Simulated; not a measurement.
# I4Tl2Hg2, r2SCAN: a self-consistent calculation at fixed positions

Program: an electronic-structure code (development build), plane waves with its own PAW datasets. The cell is a known structure type with other elements put in, at an estimated volume. It was generated, and needn't be a real material.

## Input

Lengths are in Å, energies in eV and positions fractional. Keys for the starting density, mixing and convergence are left out.

```yaml
crystal:
  lattice:
    - [-4.255057, 4.255057, 3.908122]
    - [4.255057, -4.255057, 3.908122]
    - [4.255057, 4.255057, -3.908122]
  atoms:
    - { symbol: I, position: [0.682, 0.182, 0.864] }
    - { symbol: I, position: [0.182, 0.318, 0.5] }
    - { symbol: I, position: [0.318, 0.818, 0.136] }
    - { symbol: I, position: [0.818, 0.682, 0.5] }
    - { symbol: Tl, position: [0.25, 0.25, 0.0] }
    - { symbol: Tl, position: [0.75, 0.75, 0.0] }
    - { symbol: Hg, position: [0.25, 0.75, 0.5] }
    - { symbol: Hg, position: [0.75, 0.25, 0.5] }
kpoints:
  mp_grid: { grid: [3, 3, 3], shift: [0.5, 0.5, 0.5] }
magnetization:
  spin_polarized: false
scf:
  occupations: { method: fermi_dirac, width: 0.0487 }
  lower_state_search: "off"
hamiltonian:
  pseudopotentials: { kind: paw }
  xc: r2scan
basis:
  ecutwfc: 500
```

## Result

- Free energy: -80687.1996 eV per cell, -10085.8999 eV per atom (its zero depends on the PAW datasets)
- Energy extrapolated to zero smearing: -80687.1748 eV per cell
- Valence electrons: 134
- k-points at the start of the run: 6
- Spin: not polarised

Electrons near each atom are the smooth valence density's integral over a sphere (radii in Å: I 1.40, Tl 1.40, Hg 1.40). The spheres may overlap, only waves up to 11 Å⁻¹ are summed, and the values aren't ionic charges.

| Atom | Electrons |
|---|---|
| I 1 | 15.08 |
| I 2 | 15.08 |
| I 3 | 15.08 |
| I 4 | 15.08 |
| Tl 5 | 11.11 |
| Tl 6 | 11.11 |
| Hg 7 | 18.57 |
| Hg 8 | 18.57 |

Long-wave Fourier components of the smooth valence density, as its integral over the cell times exp(-iG·r), in electrons:

| h k l | d, Å | Re | Im |
|---|---|---|---|
| 0 0 1 | 6.018 | -23.7 | 0.00 |
| 1 -1 0 | 6.018 | -23.7 | 0.00 |
| 1 -1 -1 | 4.255 | 15.7 | 0.00 |
| 1 -1 1 | 4.255 | 15.7 | 0.00 |
| 1 1 -1 | 3.908 | 1.79 | 0.00 |
| 0 1 1 | 3.422 | 30.8 | 0.00 |
| 0 1 -2 | 3.422 | -30.8 | 0.00 |
| 1 0 1 | 3.422 | -30.8 | 0.00 |
| 1 0 -2 | 3.422 | 30.8 | 0.00 |
| 1 -2 0 | 3.422 | -30.8 | 0.00 |
| 1 -2 1 | 3.422 | 30.8 | 0.00 |
| 2 -1 0 | 3.422 | 30.8 | 0.00 |
| 2 -1 -1 | 3.422 | -30.8 | 0.00 |
| 0 2 -1 | 3.278 | 4.31 | 0.00 |

This state isn't known to be the ground state.
